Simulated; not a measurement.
# LiBa2OsO6, a composed functional: a self-consistent calculation at fixed positions

Program: an electronic-structure code (development build), plane waves with its own PAW datasets. The cell is strained, with displaced atoms. It was generated, and needn't be a real material.

## Input

Lengths are in Å, energies in eV and positions fractional. Keys for the starting density, mixing and convergence are left out.

```yaml
crystal:
  lattice:
    - [0.042838, 4.092041, 3.977892]
    - [4.104745, -0.055372, 4.076102]
    - [3.989423, 4.074928, 0.05995]
  atoms:
    - { symbol: Li, position: [0.479671, 0.470305, 0.49865] }
    - { symbol: Ba, position: [0.254862, 0.222044, 0.262716] }
    - { symbol: Ba, position: [0.747962, 0.719006, 0.753413] }
    - { symbol: Os, position: [0.017383, 0.03789, 0.949508] }
    - { symbol: O, position: [0.803251, 0.206314, 0.226108] }
    - { symbol: O, position: [0.257992, 0.747298, 0.265919] }
    - { symbol: O, position: [0.196882, 0.73159, 0.794196] }
    - { symbol: O, position: [0.74991, 0.240583, 0.797899] }
    - { symbol: O, position: [0.183456, 0.260925, 0.788725] }
    - { symbol: O, position: [0.764223, 0.791924, 0.232496] }
kpoints:
  mp_grid: { grid: [2, 2, 2], shift: [0, 0, 0] }
magnetization:
  spin_polarized: false
scf:
  occupations: { method: gaussian, width: 0.1927 }
hamiltonian:
  pseudopotentials: { kind: paw }
  xc: { exchange: pbe, correlation: pbe, exx: { coeff: 0.073 } }
basis:
  ecutwfc: 420
```

## Result

The hybrid ran on the mesh above. Its free energy and density were then corrected to a 4×4×4 mesh, by adding the change that a PBE run showed between the two meshes.

- Free energy: -26895.5841 eV per cell, -2689.5584 eV per atom (its zero depends on the PAW datasets)
- Valence electrons: 75
- k-points at the start of the run: 8
- Spin: not polarised

Electrons near each atom are the smooth valence density's integral over a sphere (radii in Å: Li 1.40, Ba 1.40, Os 1.40, O 0.95). The spheres may overlap, only waves up to 11 Å⁻¹ are summed, and the values aren't ionic charges.

| Atom | Electrons |
|---|---|
| Li 1 | 3.23 |
| Ba 2 | 7.42 |
| Ba 3 | 7.43 |
| Os 4 | 16.99 |
| O 5 | 5.79 |
| O 6 | 5.60 |
| O 7 | 5.64 |
| O 8 | 5.83 |
| O 9 | 6.08 |
| O 10 | 5.66 |

Long-wave Fourier components of the smooth valence density, as its integral over the cell times exp(-iG·r), in electrons:

| h k l | d, Å | Re | Im |
|---|---|---|---|
| 0 1 0 | 4.773 | 11.5 | -2.91 |
| 1 1 1 | 4.689 | 12.6 | -1.24 |
| 1 0 0 | 4.619 | 15.3 | -1.08 |
| 0 0 1 | 4.593 | 13.9 | 2.84 |
| 1 0 1 | 4.111 | 12.7 | 5.98 |
| 0 1 1 | 4.023 | 13.0 | -5.49 |
| 1 1 0 | 3.995 | 12.7 | -2.85 |
| 1 -1 0 | 2.901 | 8.01 | 4.76 |
| 1 2 1 | 2.892 | 8.06 | -1.55 |
| 0 1 -1 | 2.878 | 6.59 | -1.67 |
| 2 1 1 | 2.852 | 7.61 | 2.52 |
| 1 1 2 | 2.850 | 7.88 | 4.94 |
| 1 0 -1 | 2.780 | 8.50 | -3.68 |
| 1 -1 1 | 2.495 | 5.49 | 3.11 |

This state isn't known to be the ground state.
